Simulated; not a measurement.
# Y2BaPrF5, PBE: a self-consistent calculation at fixed positions

Program: an electronic-structure code (development build), plane waves with its own PAW datasets. The cell is a known structure type with other elements put in, then strained and with its atoms displaced. It was generated, and needn't be a real material.

## Input

Lengths are in Å, energies in eV and positions fractional. Keys for the starting density, mixing and convergence are left out.

```yaml
crystal:
  lattice:
    - [0.101167, 6.243962, -0.022648]
    - [4.24699, 0.066017, -0.020997]
    - [2.20574, 3.177274, -5.91463]
  atoms:
    - { symbol: "Y", position: [0.737696, 0.23963, 0.55859] }
    - { symbol: "Y", position: [0.316965, 0.73331, 0.455425] }
    - { symbol: Ba, position: [0.976881, 0.931223, 0.047098] }
    - { symbol: Pr, position: [0.472831, 0.428581, 0.029381] }
    - { symbol: F, position: [0.101625, 0.342599, 0.322162] }
    - { symbol: F, position: [0.603795, 0.341879, 0.288047] }
    - { symbol: F, position: [0.893902, 0.592612, 0.718647] }
    - { symbol: F, position: [0.420719, 0.641131, 0.71354] }
    - { symbol: F, position: [0.515989, 0.967748, 0.020826] }
kpoints:
  mp_grid: { grid: [4, 5, 3], shift: [0.5, 0.0, 0.5] }
magnetization:
  spin_polarized: false
scf:
  occupations: { method: fermi_dirac }
  lower_state_search: "off"
hamiltonian:
  pseudopotentials: { kind: paw }
  xc: pbe
basis:
  ecutwfc: 420
```

## Result

- Free energy: -24627.7118 eV per cell, -2736.4124 eV per atom (its zero depends on the PAW datasets)
- Energy extrapolated to zero smearing: -24627.4050 eV per cell
- Valence electrons: 80
- k-points at the start of the run: 30
- Spin: not polarised

Electrons near each atom are the smooth valence density's integral over a sphere (radii in Å: Y 1.40, Ba 1.40, Pr 1.40, F 0.96). The spheres may overlap, only waves up to 11 Å⁻¹ are summed, and the values aren't ionic charges.

| Atom | Electrons |
|---|---|
| Y 1 | 9.02 |
| Y 2 | 9.01 |
| Ba 3 | 7.48 |
| Pr 4 | 11.00 |
| F 5 | 6.77 |
| F 6 | 6.74 |
| F 7 | 6.69 |
| F 8 | 6.75 |
| F 9 | 6.83 |

Long-wave Fourier components of the smooth valence density, as its integral over the cell times exp(-iG·r), in electrons:

| h k l | d, Å | Re | Im |
|---|---|---|---|
| 0 0 1 | 5.893 | -0.43 | -3.54 |
| 1 0 1 | 5.532 | -11.7 | 1.29 |
| 1 0 0 | 5.499 | -13.8 | 1.65 |
| 0 1 1 | 4.007 | -4.94 | -1.66 |
| 0 1 0 | 3.981 | -12.2 | -2.13 |
| 1 1 1 | 3.563 | -3.48 | 6.22 |
| 1 -1 0 | 3.460 | -6.64 | 1.65 |
| 1 0 2 | 3.335 | -1.09 | 0.67 |
| 1 0 -1 | 3.314 | -2.15 | -0.85 |
| 2 0 1 | 3.121 | 3.35 | -2.20 |
| 1 1 2 | 3.066 | 12.2 | 0.62 |
| 1 1 0 | 3.032 | 12.1 | 1.20 |
| 1 -1 -1 | 2.989 | 12.7 | -2.12 |
| 1 -1 1 | 2.978 | 12.3 | -7.06 |

This state isn't known to be the ground state.
